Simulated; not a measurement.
# Mn2Sn2Se6, RPBE with spin-orbit coupling: a self-consistent calculation at fixed positions

Program: an electronic-structure code (development build), plane waves with its own PAW datasets. The cell is a known structure type with other elements put in, then strained and with its atoms displaced. It was generated, and needn't be a real material.

## Input

Lengths are in Å, energies in eV and positions fractional. Keys for the starting density, mixing and convergence are left out.

```yaml
crystal:
  lattice:
    - [-0.000686, -3.802166, 5.584383]
    - [3.149122, -2.156073, -5.592115]
    - [4.116222, 2.177218, 5.605716]
  atoms:
    - { symbol: Mn, position: [0.631875, 0.344032, 0.099847] }
    - { symbol: Mn, position: [0.27679, 0.618151, 0.937561] }
    - { symbol: Sn, position: [0.859002, 0.159419, 0.478704] }
    - { symbol: Sn, position: [0.129858, 0.834231, 0.576508] }
    - { symbol: Se, position: [0.004688, 0.552441, 0.768399] }
    - { symbol: Se, position: [0.407279, 0.201035, 0.75765] }
    - { symbol: Se, position: [0.786911, 0.998403, 0.765557] }
    - { symbol: Se, position: [0.972845, 0.450301, 0.284174] }
    - { symbol: Se, position: [0.583624, 0.746314, 0.238691] }
    - { symbol: Se, position: [0.184459, 0.036479, 0.269788] }
kpoints:
  mp_grid: { grid: [3, 3, 3], shift: [0.5, 0.5, 0.0] }
magnetization:
  noncollinear: true
  spin_orbit: true
scf:
  occupations: { method: fermi_dirac, width: 0.1482 }
hamiltonian:
  pseudopotentials: { kind: paw_fr }
  xc: rpbe
basis:
  ecutwfc: 420
```

## Result

- Free energy: -52724.8486 eV per cell, -5272.4849 eV per atom (its zero depends on the PAW datasets)
- Energy extrapolated to zero smearing: -52724.3379 eV per cell
- Valence electrons: 154
- k-points at the start of the run: 14
- Spin: spinor wavefunctions, with every site's spin moment under 0.01 μB

Electrons near each atom are the smooth valence density's integral over a sphere (radii in Å: Mn 1.40, Sn 1.40, Se 1.40). The spheres may overlap, only waves up to 11 Å⁻¹ are summed, and the values aren't ionic charges.

| Atom | Electrons |
|---|---|
| Mn 1 | 13.96 |
| Mn 2 | 13.94 |
| Sn 3 | 12.53 |
| Sn 4 | 12.41 |
| Se 5 | 15.22 |
| Se 6 | 15.02 |
| Se 7 | 15.08 |
| Se 8 | 15.07 |
| Se 9 | 14.91 |
| Se 10 | 15.15 |

Long-wave Fourier components of the smooth valence density, as its integral over the cell times exp(-iG·r), in electrons:

| h k l | d, Å | Re | Im |
|---|---|---|---|
| 0 0 1 | 6.136 | 0.97 | 1.39 |
| 1 -1 1 | 5.593 | 0.27 | -9.40 |
| 0 1 0 | 5.572 | -0.05 | -3.98 |
| 1 0 0 | 5.561 | 16.8 | -0.67 |
| 0 1 -1 | 4.940 | -23.9 | -4.79 |
| 1 -1 0 | 4.938 | -20.7 | -3.06 |
| 1 0 1 | 4.934 | -19.0 | 2.40 |
| 1 -1 2 | 3.627 | -31.0 | 1.56 |
| 0 1 1 | 3.614 | -21.0 | 8.22 |
| 1 0 -1 | 3.611 | -27.7 | -7.22 |
| 1 -2 1 | 3.385 | 1.79 | -6.14 |
| 2 -1 1 | 3.378 | 10.0 | 2.90 |
| 1 1 0 | 3.369 | 5.74 | 5.10 |
| 0 1 -2 | 3.118 | -3.44 | 4.97 |

A later search on this cell and these settings reached a state 461 meV per atom lower, so the state above isn't the ground state.
